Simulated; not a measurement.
# C4Pr2Ga4, r2SCAN: a self-consistent calculation at fixed positions

Program: an electronic-structure code (development build), plane waves with its own PAW datasets. The cell is a known structure type with other elements put in, then strained and with its atoms displaced. It was generated, and needn't be a real material.

## Input

Lengths are in Å, energies in eV and positions fractional. Keys for the starting density, mixing and convergence are left out.

```yaml
crystal:
  lattice:
    - [5.980054, -0.172457, 0.039277]
    - [-0.172457, 6.078351, 0.18654]
    - [0.027844, 0.13224, 4.148145]
  atoms:
    - { symbol: C, position: [0.179384, 0.66413, 0.541556] }
    - { symbol: C, position: [0.369313, 0.181337, 0.523146] }
    - { symbol: C, position: [0.866196, 0.352697, 0.476511] }
    - { symbol: C, position: [0.675162, 0.880306, 0.478691] }
    - { symbol: Pr, position: [0.946243, 0.982261, 0.990302] }
    - { symbol: Pr, position: [0.484875, 0.491213, 0.033564] }
    - { symbol: Ga, position: [0.346075, 0.861176, 0.565647] }
    - { symbol: Ga, position: [0.14878, 0.374465, 0.507825] }
    - { symbol: Ga, position: [0.641529, 0.158454, 0.544633] }
    - { symbol: Ga, position: [0.841468, 0.646204, 0.49257] }
kpoints:
  mp_grid: { grid: [3, 3, 4], shift: [0.0, 0.5, 0.0] }
magnetization:
  spin_polarized: false
scf:
  occupations: { method: cold, width: 0.0356 }
  lower_state_search: standard
hamiltonian:
  pseudopotentials: { kind: paw }
  xc: r2scan
basis:
  ecutwfc: 500
```

## Result

- Free energy: -30052.1132 eV per cell, -3005.2113 eV per atom (its zero depends on the PAW datasets)
- Energy extrapolated to zero smearing: -30052.1143 eV per cell
- Valence electrons: 94
- k-points at the start of the run: 19
- Spin: not polarised

Electrons near each atom are the smooth valence density's integral over a sphere (radii in Å: C 1.06, Pr 1.40, Ga 1.40). The spheres may overlap, only waves up to 11 Å⁻¹ are summed, and the values aren't ionic charges.

| Atom | Electrons |
|---|---|
| C 1 | 4.46 |
| C 2 | 4.28 |
| C 3 | 4.34 |
| C 4 | 4.17 |
| Pr 5 | 10.44 |
| Pr 6 | 10.44 |
| Ga 7 | 13.71 |
| Ga 8 | 13.90 |
| Ga 9 | 14.24 |
| Ga 10 | 13.40 |

Long-wave Fourier components of the smooth valence density, as its integral over the cell times exp(-iG·r), in electrons:

| h k l | d, Å | Re | Im |
|---|---|---|---|
| 0 1 0 | 6.062 | -1.42 | 0.07 |
| 1 0 0 | 5.972 | -1.35 | 2.32 |
| 1 -1 0 | 4.383 | -3.88 | 1.27 |
| 0 0 1 | 4.142 | -37.4 | 6.35 |
| 1 1 0 | 4.136 | -3.43 | 6.98 |
| 0 1 1 | 3.525 | 1.42 | 6.68 |
| 1 0 1 | 3.429 | 3.05 | -0.81 |
| 1 0 -1 | 3.378 | -3.37 | 3.43 |
| 0 1 -1 | 3.323 | 2.31 | -4.31 |
| 1 -1 -1 | 3.063 | 26.8 | 9.62 |
| 0 2 0 | 3.031 | -0.16 | 3.65 |
| 1 1 1 | 3.009 | 26.5 | 2.30 |
| 2 0 0 | 2.986 | -5.40 | 4.90 |
| 1 -1 1 | 2.961 | 26.7 | -5.05 |

This state isn't known to be the ground state.
